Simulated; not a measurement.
# Er2Cs2Se6Zn2, a composed functional: a self-consistent calculation at fixed positions

Program: an electronic-structure code (development build), plane waves with its own PAW datasets. The cell matches entry 4317674 of the Crystallography Open Database, at 0.976 times its volume per atom.

## Input

Lengths are in Å, energies in eV and positions fractional. Keys for the starting density, mixing and convergence are left out.

```yaml
crystal:
  lattice:
    - [4.083389, 0.0, 0.0]
    - [2.041694, -7.844201, 0.0]
    - [0.0, 0.0, -10.769807]
  atoms:
    - { symbol: Er, position: [0.0, 0.0, 0.0] }
    - { symbol: Er, position: [0.0, 0.0, 0.5] }
    - { symbol: Cs, position: [0.74114, 0.51772, 0.75] }
    - { symbol: Cs, position: [0.25886, 0.48228, 0.25] }
    - { symbol: Se, position: [0.38191, 0.23618, 0.94343] }
    - { symbol: Se, position: [0.61809, 0.76382, 0.44343] }
    - { symbol: Se, position: [0.61809, 0.76382, 0.05657] }
    - { symbol: Se, position: [0.38191, 0.23618, 0.55657] }
    - { symbol: Se, position: [0.05438, 0.89124, 0.75] }
    - { symbol: Se, position: [0.94562, 0.10876, 0.25] }
    - { symbol: Zn, position: [0.4595, 0.081, 0.75] }
    - { symbol: Zn, position: [0.5405, 0.919, 0.25] }
kpoints:
  mp_grid: { grid: [5, 3, 2], shift: [0.0, 0.5, 0.5] }
magnetization:
  spin_polarized: false
scf:
  occupations: { method: gaussian, width: 0.0905 }
  lower_state_search: "off"
hamiltonian:
  pseudopotentials: { kind: paw }
  xc: { exchange: slater, correlation: pbe }
basis:
  ecutwfc: 420
```

## Result

- Free energy: -72959.9094 eV per cell, -6079.9925 eV per atom (its zero depends on the PAW datasets)
- Energy extrapolated to zero smearing: -72959.7639 eV per cell
- Valence electrons: 182
- k-points at the start of the run: 8
- Spin: not polarised

Electrons near each atom are the smooth valence density's integral over a sphere (radii in Å: Er 1.40, Cs 1.40, Se 1.40, Zn 1.40). The spheres may overlap, only waves up to 11 Å⁻¹ are summed, and the values aren't ionic charges.

| Atom | Electrons |
|---|---|
| Er 1 | 20.00 |
| Er 2 | 20.00 |
| Cs 3 | 6.63 |
| Cs 4 | 6.63 |
| Se 5 | 15.01 |
| Se 6 | 15.01 |
| Se 7 | 15.01 |
| Se 8 | 15.01 |
| Se 9 | 15.04 |
| Se 10 | 15.04 |
| Zn 11 | 11.41 |
| Zn 12 | 11.41 |

Long-wave Fourier components of the smooth valence density, as its integral over the cell times exp(-iG·r), in electrons:

| h k l | d, Å | Re | Im |
|---|---|---|---|
| 0 1 0 | 7.844 | 74.0 | 0.00 |
| 0 1 1 | 6.341 | 11.0 | 0.00 |
| 0 1 -1 | 6.341 | -11.0 | 0.00 |
| 0 0 2 | 5.385 | 19.0 | 0.00 |
| 0 1 2 | 4.439 | 11.3 | 0.00 |
| 0 1 -2 | 4.439 | 11.3 | 0.00 |
| 1 0 0 | 3.952 | 1.21 | 0.00 |
| 1 1 0 | 3.952 | 1.21 | 0.00 |
| 0 2 0 | 3.922 | 7.71 | 0.00 |
| 1 0 1 | 3.710 | 16.0 | 0.00 |
| 1 0 -1 | 3.710 | -16.0 | 0.00 |
| 1 1 1 | 3.710 | -16.0 | 0.00 |
| 1 1 -1 | 3.710 | 16.0 | 0.00 |
| 0 2 1 | 3.685 | -3.44 | 0.00 |

This state isn't known to be the ground state.
